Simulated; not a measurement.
# U2Se2Sb2, r2SCAN: a self-consistent calculation at fixed positions

Program: an electronic-structure code (development build), plane waves with its own PAW datasets. The cell matches entry 9008343 of the Crystallography Open Database, at 1.002 times its volume per atom.

## Input

Lengths are in Å, energies in eV and positions fractional. Keys for the starting density, mixing and convergence are left out.

```yaml
crystal:
  lattice:
    - [4.175273, 0.0, 0.0]
    - [0.0, 4.175273, 0.0]
    - [0.0, 0.0, 8.685729]
  atoms:
    - { symbol: U, position: [0.0, 0.0, 0.0] }
    - { symbol: U, position: [0.5, 0.5, 0.0] }
    - { symbol: Se, position: [0.5, 0.0, 0.6315] }
    - { symbol: Se, position: [0.0, 0.5, 0.3685] }
    - { symbol: Sb, position: [0.5, 0.0, 0.2885] }
    - { symbol: Sb, position: [0.0, 0.5, 0.7115] }
kpoints:
  mp_grid: { grid: [4, 4, 2], shift: [0.5, 0.5, 0.5] }
magnetization:
  spin_polarized: false
scf:
  occupations: { method: fermi_dirac }
  lower_state_search: standard
hamiltonian:
  pseudopotentials: { kind: paw }
  xc: r2scan
basis:
  ecutwfc: 500
```

## Result

- Free energy: -52150.6713 eV per cell, -8691.7785 eV per atom (its zero depends on the PAW datasets)
- Energy extrapolated to zero smearing: -52150.5262 eV per cell
- Valence electrons: 90
- k-points at the start of the run: 3
- Spin: not polarised

Electrons near each atom are the smooth valence density's integral over a sphere (radii in Å: U 1.40, Se 1.40, Sb 1.40). The spheres may overlap, only waves up to 11 Å⁻¹ are summed, and the values aren't ionic charges.

| Atom | Electrons |
|---|---|
| U 1 | 11.17 |
| U 2 | 11.17 |
| Se 3 | 14.86 |
| Se 4 | 14.86 |
| Sb 5 | 13.04 |
| Sb 6 | 13.04 |

Long-wave Fourier components of the smooth valence density, as the integral over the cell of the density times exp(-iG·r), in electrons:

| h k l | d, Å | Re | Im |
|---|---|---|---|
| 0 0 1 | 8.686 | -2.47 | 0.00 |
| 0 0 2 | 4.343 | -4.52 | 0.00 |
| 0 1 1 | 3.763 | 0.00 | -2.10 |
| 0 1 -1 | 3.763 | 0.00 | 2.10 |
| 1 0 1 | 3.763 | 0.00 | 2.10 |
| 1 0 -1 | 3.763 | 0.00 | -2.10 |
| 0 1 2 | 3.010 | 0.00 | -13.5 |
| 0 1 -2 | 3.010 | 0.00 | 13.5 |
| 1 0 2 | 3.010 | 0.00 | 13.5 |
| 1 0 -2 | 3.010 | 0.00 | -13.5 |
| 1 1 0 | 2.952 | -28.7 | 0.00 |
| 1 -1 0 | 2.952 | -28.7 | 0.00 |
| 0 0 3 | 2.895 | 38.5 | 0.00 |
| 1 1 1 | 2.795 | 27.4 | 0.00 |

This state isn't known to be the ground state.
